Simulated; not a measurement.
# Cs2Nb2Tl2Se6, r2SCAN: a self-consistent calculation at fixed positions

Program: an electronic-structure code (development build), plane waves with its own PAW datasets. The cell is a known structure type with other elements put in, at an estimated volume. It was generated, and needn't be a real material.

## Input

Lengths are in Å, energies in eV and positions fractional. Keys for the starting density, mixing and convergence are left out.

```yaml
crystal:
  lattice:
    - [4.283909, 0.0, 0.0]
    - [2.141955, -7.950972, 0.0]
    - [0.0, 0.0, -11.010835]
  atoms:
    - { symbol: Cs, position: [0.74485, 0.5103, 0.75] }
    - { symbol: Cs, position: [0.25515, 0.4897, 0.25] }
    - { symbol: Nb, position: [0.0, 0.0, 0.0] }
    - { symbol: Nb, position: [0.0, 0.0, 0.5] }
    - { symbol: Tl, position: [0.45835, 0.0833, 0.75] }
    - { symbol: Tl, position: [0.54165, 0.9167, 0.25] }
    - { symbol: Se, position: [0.06044, 0.87912, 0.75] }
    - { symbol: Se, position: [0.93956, 0.12088, 0.25] }
    - { symbol: Se, position: [0.37864, 0.24272, 0.96002] }
    - { symbol: Se, position: [0.62136, 0.75728, 0.46002] }
    - { symbol: Se, position: [0.62136, 0.75728, 0.03998] }
    - { symbol: Se, position: [0.37864, 0.24272, 0.53998] }
kpoints:
  mp_grid: { grid: [4, 3, 2], shift: [0.0, 0.5, 0.0] }
magnetization:
  spin_polarized: false
scf:
  occupations: { method: fermi_dirac }
  lower_state_search: "off"
hamiltonian:
  pseudopotentials: { kind: paw }
  xc: r2scan
basis:
  ecutwfc: 500
```

## Result

- Free energy: -76290.3778 eV per cell, -6357.5315 eV per atom (its zero depends on the PAW datasets)
- Energy extrapolated to zero smearing: -76290.1486 eV per cell
- Valence electrons: 166
- k-points at the start of the run: 14
- Spin: not polarised

Electrons near each atom are the smooth valence density's integral over a sphere (radii in Å: Cs 1.40, Nb 1.40, Tl 1.40, Se 1.40). The spheres may overlap, only waves up to 11 Å⁻¹ are summed, and the values aren't ionic charges.

| Atom | Electrons |
|---|---|
| Cs 1 | 6.69 |
| Cs 2 | 6.69 |
| Nb 3 | 10.90 |
| Nb 4 | 10.90 |
| Tl 5 | 11.42 |
| Tl 6 | 11.42 |
| Se 7 | 15.06 |
| Se 8 | 15.06 |
| Se 9 | 15.00 |
| Se 10 | 15.00 |
| Se 11 | 15.00 |
| Se 12 | 15.00 |

Long-wave Fourier components of the smooth valence density, as its integral over the cell times exp(-iG·r), in electrons:

| h k l | d, Å | Re | Im |
|---|---|---|---|
| 0 1 0 | 7.951 | 53.2 | 0.00 |
| 0 1 1 | 6.446 | 4.62 | 0.00 |
| 0 1 -1 | 6.446 | -4.62 | 0.00 |
| 0 0 2 | 5.505 | 8.89 | 0.00 |
| 0 1 2 | 4.526 | -4.50 | 0.00 |
| 0 1 -2 | 4.526 | -4.50 | 0.00 |
| 1 0 0 | 4.136 | -13.4 | 0.00 |
| 1 1 0 | 4.136 | -13.4 | 0.00 |
| 0 2 0 | 3.975 | -14.2 | 0.00 |
| 1 0 1 | 3.872 | 13.5 | 0.00 |
| 1 0 -1 | 3.872 | -13.5 | 0.00 |
| 1 1 1 | 3.872 | -13.5 | 0.00 |
| 1 1 -1 | 3.872 | 13.5 | 0.00 |
| 0 2 1 | 3.739 | -7.85 | 0.00 |

This state isn't known to be the ground state.
